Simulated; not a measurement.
# Se6NaTl2Rh, r2SCANh: a self-consistent calculation at fixed positions

Program: an electronic-structure code (development build), plane waves with its own PAW datasets. The cell is a known structure type with other elements put in, at an estimated volume. It was generated, and needn't be a real material.

## Input

Lengths are in Å, energies in eV and positions fractional. Keys for the starting density, mixing and convergence are left out.

```yaml
crystal:
  lattice:
    - [0.0, 4.970584, 4.970584]
    - [4.970584, 0.0, 4.970584]
    - [4.970584, 4.970584, 0.0]
  atoms:
    - { symbol: Se, position: [0.767, 0.233, 0.233] }
    - { symbol: Se, position: [0.233, 0.767, 0.233] }
    - { symbol: Se, position: [0.233, 0.767, 0.767] }
    - { symbol: Se, position: [0.767, 0.233, 0.767] }
    - { symbol: Se, position: [0.233, 0.233, 0.767] }
    - { symbol: Se, position: [0.767, 0.767, 0.233] }
    - { symbol: Na, position: [0.5, 0.5, 0.5] }
    - { symbol: Tl, position: [0.25, 0.25, 0.25] }
    - { symbol: Tl, position: [0.75, 0.75, 0.75] }
    - { symbol: Rh, position: [0.0, 0.0, 0.0] }
kpoints:
  mp_grid: { grid: [2, 2, 2], shift: [0, 0, 0] }
magnetization:
  spin_polarized: false
scf:
  occupations: { method: fermi_dirac }
hamiltonian:
  pseudopotentials: { kind: paw }
  xc: r2scanh
basis:
  ecutwfc: 500
```

## Result

The hybrid ran on the mesh above. Its free energy and density were then corrected to a 3×3×3 mesh, by adding the change that an r2SCAN run showed between the two meshes.

- Free energy: -63683.8267 eV per cell, -6368.3827 eV per atom (its zero depends on the PAW datasets)
- Valence electrons: 148
- k-points at the start of the run: 3
- Spin: not polarised

Electrons near each atom are the smooth valence density's integral over a sphere (radii in Å: Se 1.40, Na 1.40, Tl 1.40, Rh 1.40). The spheres may overlap, only waves up to 11 Å⁻¹ are summed, and the values aren't ionic charges.

| Atom | Electrons |
|---|---|
| Se 1 | 15.00 |
| Se 2 | 15.00 |
| Se 3 | 15.00 |
| Se 4 | 15.00 |
| Se 5 | 15.00 |
| Se 6 | 15.00 |
| Na 7 | 8.55 |
| Tl 8 | 11.09 |
| Tl 9 | 11.09 |
| Rh 10 | 16.98 |

Long-wave Fourier components of the smooth valence density, as its integral over the cell times exp(-iG·r), in electrons:

| h k l | d, Å | Re | Im |
|---|---|---|---|
| 0 0 1 | 5.739 | 15.8 | 0.00 |
| 0 1 0 | 5.739 | 15.8 | 0.00 |
| 1 0 0 | 5.739 | 15.8 | 0.00 |
| 1 1 1 | 5.739 | 15.8 | 0.00 |
| 0 1 1 | 4.971 | 29.8 | 0.00 |
| 1 0 1 | 4.971 | 29.8 | 0.00 |
| 1 1 0 | 4.971 | 29.8 | 0.00 |
| 1 2 1 | 3.515 | 12.2 | 0.00 |
| 2 1 1 | 3.515 | 12.2 | 0.00 |
| 0 1 -1 | 3.515 | 12.2 | 0.00 |
| 1 0 -1 | 3.515 | 12.2 | 0.00 |
| 1 1 2 | 3.515 | 12.2 | 0.00 |
| 1 -1 0 | 3.515 | 12.2 | 0.00 |
| 0 1 2 | 2.997 | 1.89 | 0.00 |

This state isn't known to be the ground state.
